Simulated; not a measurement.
# Rh3Cr3Ge3, revPBE: a self-consistent calculation at fixed positions

Program: an electronic-structure code (development build), plane waves with its own PAW datasets. The cell is a known structure type with other elements put in, at an estimated volume. It was generated, and needn't be a real material.

## Input

Lengths are in Å, energies in eV and positions fractional. Keys for the starting density, mixing and convergence are left out.

```yaml
crystal:
  lattice:
    - [6.19682168, 0.0, 0.0]
    - [-3.09841034, 5.36660889, 0.0]
    - [0.0, 0.0, 3.60898842]
  atoms:
    - { symbol: Rh, position: [0.261, 0.0, 0.0] }
    - { symbol: Rh, position: [0.739, 0.739, 0.0] }
    - { symbol: Rh, position: [0.0, 0.261, 0.0] }
    - { symbol: Cr, position: [0.588, 0.0, 0.5] }
    - { symbol: Cr, position: [0.412, 0.412, 0.5] }
    - { symbol: Cr, position: [0.0, 0.588, 0.5] }
    - { symbol: Ge, position: [0.0, 0.0, 0.5] }
    - { symbol: Ge, position: [0.3333, 0.6667, 0.0] }
    - { symbol: Ge, position: [0.6667, 0.3333, 0.0] }
kpoints:
  mp_grid: { grid: [4, 4, 5], shift: [0.0, 0.0, 0.0] }
magnetization:
  spin_polarized: false
scf:
  occupations: { method: tetrahedron }
  lower_state_search: "off"
hamiltonian:
  pseudopotentials: { kind: paw }
  xc: revpbe
basis:
  ecutwfc: 420
```

## Result

- Free energy: -42264.2598 eV per cell, -4696.0289 eV per atom (its zero depends on the PAW datasets)
- Valence electrons: 135
- k-points at the start of the run: 21
- Spin: not polarised

Electrons near each atom are the smooth valence density's integral over a sphere (radii in Å: Rh 1.40, Cr 1.40, Ge 1.40). The spheres may overlap, only waves up to 11 Å⁻¹ are summed, and the values aren't ionic charges.

| Atom | Electrons |
|---|---|
| Rh 1 | 16.75 |
| Rh 2 | 16.75 |
| Rh 3 | 16.75 |
| Cr 4 | 13.46 |
| Cr 5 | 13.46 |
| Cr 6 | 13.46 |
| Ge 7 | 13.83 |
| Ge 8 | 13.78 |
| Ge 9 | 13.78 |

Long-wave Fourier components of the smooth valence density, as its integral over the cell times exp(-iG·r), in electrons:

| h k l | d, Å | Re | Im |
|---|---|---|---|
| 0 1 0 | 5.367 | 4.02 | 0.00 |
| 1 0 0 | 5.367 | 4.02 | 0.00 |
| 1 -1 0 | 5.367 | 4.00 | 0.00 |
| 0 0 1 | 3.609 | 16.0 | 0.00 |
| 1 1 0 | 3.098 | 5.07 | -4.92 |
| 1 -2 0 | 3.098 | 5.07 | -4.92 |
| 2 -1 0 | 3.098 | 5.07 | 4.92 |
| 0 1 1 | 2.995 | -3.59 | 0.00 |
| 0 1 -1 | 2.995 | -3.59 | 0.00 |
| 1 0 1 | 2.995 | -3.59 | 0.00 |
| 1 0 -1 | 2.995 | -3.59 | 0.00 |
| 1 -1 1 | 2.995 | -3.60 | 0.00 |
| 1 -1 -1 | 2.995 | -3.60 | 0.00 |
| 0 2 0 | 2.683 | 6.81 | 0.00 |

This state isn't known to be the ground state.
